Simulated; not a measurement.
# Ni8Dy8Sn7Cr, PBE: a self-consistent calculation at fixed positions

Program: an electronic-structure code (development build), plane waves with its own PAW datasets. The cell is a crystal's, with a point defect. It was generated, and needn't be a real material.

## Input

Lengths are in Å, energies in eV and positions fractional. Keys for the starting density, mixing and convergence are left out.

```yaml
crystal:
  lattice:
    - [6.926259, 0.043844, -0.063286]
    - [0.054872, 8.574097, 0.072631]
    - [-0.068076, 0.062427, 7.295154]
  atoms:
    - { symbol: Ni, position: [0.202785, 0.115393, 0.113074] }
    - { symbol: Ni, position: [0.177008, 0.619609, 0.065295] }
    - { symbol: Ni, position: [0.264453, 0.37977, 0.576656] }
    - { symbol: Ni, position: [0.286698, 0.869984, 0.585316] }
    - { symbol: Ni, position: [0.667522, 0.121693, 0.379166] }
    - { symbol: Ni, position: [0.682723, 0.621212, 0.380909] }
    - { symbol: Ni, position: [0.808452, 0.389761, 0.911401] }
    - { symbol: Ni, position: [0.822234, 0.8406, 0.89376] }
    - { symbol: Dy, position: [0.990385, 0.114729, 0.689004] }
    - { symbol: Dy, position: [0.982984, 0.612495, 0.678994] }
    - { symbol: Dy, position: [0.520679, 0.374485, 0.194859] }
    - { symbol: Dy, position: [0.504091, 0.875504, 0.204329] }
    - { symbol: Dy, position: [0.511588, 0.113987, 0.78477] }
    - { symbol: Dy, position: [0.494247, 0.638772, 0.795314] }
    - { symbol: Dy, position: [0.022375, 0.374026, 0.309899] }
    - { symbol: Dy, position: [0.01555, 0.88838, 0.287711] }
    - { symbol: Sn, position: [0.264671, 0.130708, 0.384447] }
    - { symbol: Sn, position: [0.309657, 0.627999, 0.435367] }
    - { symbol: Sn, position: [0.20492, 0.365855, 0.921596] }
    - { symbol: Sn, position: [0.193995, 0.869116, 0.919588] }
    - { symbol: Cr, position: [0.798388, 0.129661, 0.098438] }
    - { symbol: Sn, position: [0.790735, 0.610225, 0.066173] }
    - { symbol: Sn, position: [0.676025, 0.3828, 0.585265] }
    - { symbol: Sn, position: [0.701012, 0.875247, 0.591407] }
kpoints:
  mp_grid: { grid: [3, 2, 3], shift: [0.0, 0.0, 0.5] }
magnetization:
  spin_polarized: false
scf:
  occupations: { method: fermi_dirac }
  lower_state_search: "off"
hamiltonian:
  pseudopotentials: { kind: paw }
  xc: pbe
basis:
  ecutwfc: 420
```

## Result

- Free energy: -177083.8701 eV per cell, -7378.4946 eV per atom (its zero depends on the PAW datasets)
- Energy extrapolated to zero smearing: -177080.8699 eV per cell
- Valence electrons: 416
- k-points at the start of the run: 10
- Spin: not polarised

Electrons near each atom are the smooth valence density's integral over a sphere (radii in Å: Ni 1.38, Dy 1.40, Sn 1.40, Cr 1.40). The spheres may overlap, only waves up to 11 Å⁻¹ are summed, and the values aren't ionic charges.

| Atom | Electrons |
|---|---|
| Ni 1 | 18.35 |
| Ni 2 | 17.85 |
| Ni 3 | 17.95 |
| Ni 4 | 17.89 |
| Ni 5 | 17.85 |
| Ni 6 | 17.91 |
| Ni 7 | 17.96 |
| Ni 8 | 17.97 |
| Dy 9 | 18.02 |
| Dy 10 | 18.10 |
| Dy 11 | 18.12 |
| Dy 12 | 18.08 |
| Dy 13 | 18.03 |
| Dy 14 | 18.14 |
| Dy 15 | 18.14 |
| Dy 16 | 18.11 |
| Sn 17 | 13.08 |
| Sn 18 | 12.71 |
| Sn 19 | 12.62 |
| Sn 20 | 12.71 |
| Cr 21 | 13.29 |
| Sn 22 | 12.88 |
| Sn 23 | 12.59 |
| Sn 24 | 12.68 |

Long-wave Fourier components of the smooth valence density, as its integral over the cell times exp(-iG·r), in electrons:

| h k l | d, Å | Re | Im |
|---|---|---|---|
| 0 1 0 | 8.573 | -2.63 | 3.87 |
| 0 0 1 | 7.293 | -1.60 | -6.41 |
| 1 0 0 | 6.925 | 4.78 | -1.68 |
| 0 1 1 | 5.603 | -15.9 | -3.74 |
| 0 1 -1 | 5.508 | 10.9 | 10.3 |
| 1 1 0 | 5.421 | -3.66 | -6.81 |
| 1 -1 0 | 5.353 | 0.67 | -4.03 |
| 1 0 -1 | 5.069 | 21.1 | 2.67 |
| 1 0 1 | 4.976 | 14.2 | 13.2 |
| 1 -1 -1 | 4.368 | 1.59 | -7.13 |
| 1 1 -1 | 4.359 | 6.44 | 3.00 |
| 1 1 1 | 4.343 | -5.22 | -1.63 |
| 0 2 0 | 4.286 | 6.16 | -1.83 |
| 1 -1 1 | 4.265 | -5.97 | -15.7 |

This state isn't known to be the ground state.
